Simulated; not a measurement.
# HfIr, PBE: a self-consistent calculation at fixed positions

Program: an electronic-structure code (development build), plane waves with its own PAW datasets. The cell is a known structure type with other elements put in, then strained and with its atoms displaced. It was generated, and needn't be a real material.

## Input

Lengths are in Å, energies in eV and positions fractional. Keys for the starting density, mixing and convergence are left out.

```yaml
crystal:
  lattice:
    - [3.422186, 0.009189, 0.026314]
    - [0.009189, 3.378363, 0.004617]
    - [0.026314, 0.004617, 3.426649]
  atoms:
    - { symbol: Hf, position: [0.491744, 0.502324, 0.490441] }
    - { symbol: Ir, position: [0.988047, 0.004891, 0.012268] }
kpoints:
  mp_grid: { grid: [5, 5, 5], shift: [0.0, 0.5, 0.5] }
magnetization:
  spin_polarized: false
scf:
  occupations: { method: fermi_dirac }
  lower_state_search: "off"
hamiltonian:
  pseudopotentials: { kind: paw }
  xc: pbe
basis:
  ecutwfc: 420
```

## Result

- Free energy: -27658.1461 eV per cell, -13829.0731 eV per atom (its zero depends on the PAW datasets)
- Energy extrapolated to zero smearing: -27658.1128 eV per cell
- Valence electrons: 43
- k-points at the start of the run: 63
- Spin: not polarised

Electrons near each atom are the smooth valence density's integral over a sphere (radii in Å: Hf 1.40, Ir 1.40). The spheres may overlap, only waves up to 11 Å⁻¹ are summed, and the values aren't ionic charges.

| Atom | Electrons |
|---|---|
| Hf 1 | 23.84 |
| Ir 2 | 15.86 |

Long-wave Fourier components of the smooth valence density, as its integral over the cell times exp(-iG·r), in electrons:

| h k l | d, Å | Re | Im |
|---|---|---|---|
| 0 0 1 | 3.426 | -7.56 | -2.01 |
| 1 0 0 | 3.422 | -7.51 | -0.12 |
| 0 1 0 | 3.378 | -7.55 | -0.07 |
| 1 0 1 | 2.440 | 22.5 | 1.64 |
| 1 1 0 | 2.411 | 22.3 | 0.89 |
| 0 1 1 | 2.409 | 22.2 | -0.16 |
| 1 0 -1 | 2.403 | 22.1 | 1.04 |
| 0 1 -1 | 2.402 | 22.1 | -0.73 |
| 1 -1 0 | 2.398 | 22.1 | 1.77 |
| 1 1 1 | 1.983 | -6.47 | -1.35 |
| 1 -1 1 | 1.973 | -6.41 | -1.35 |
| 1 1 -1 | 1.960 | -6.52 | 0.92 |
| 1 -1 -1 | 1.956 | -6.57 | 0.90 |
| 0 0 2 | 1.713 | 13.8 | 0.55 |

This state isn't known to be the ground state.
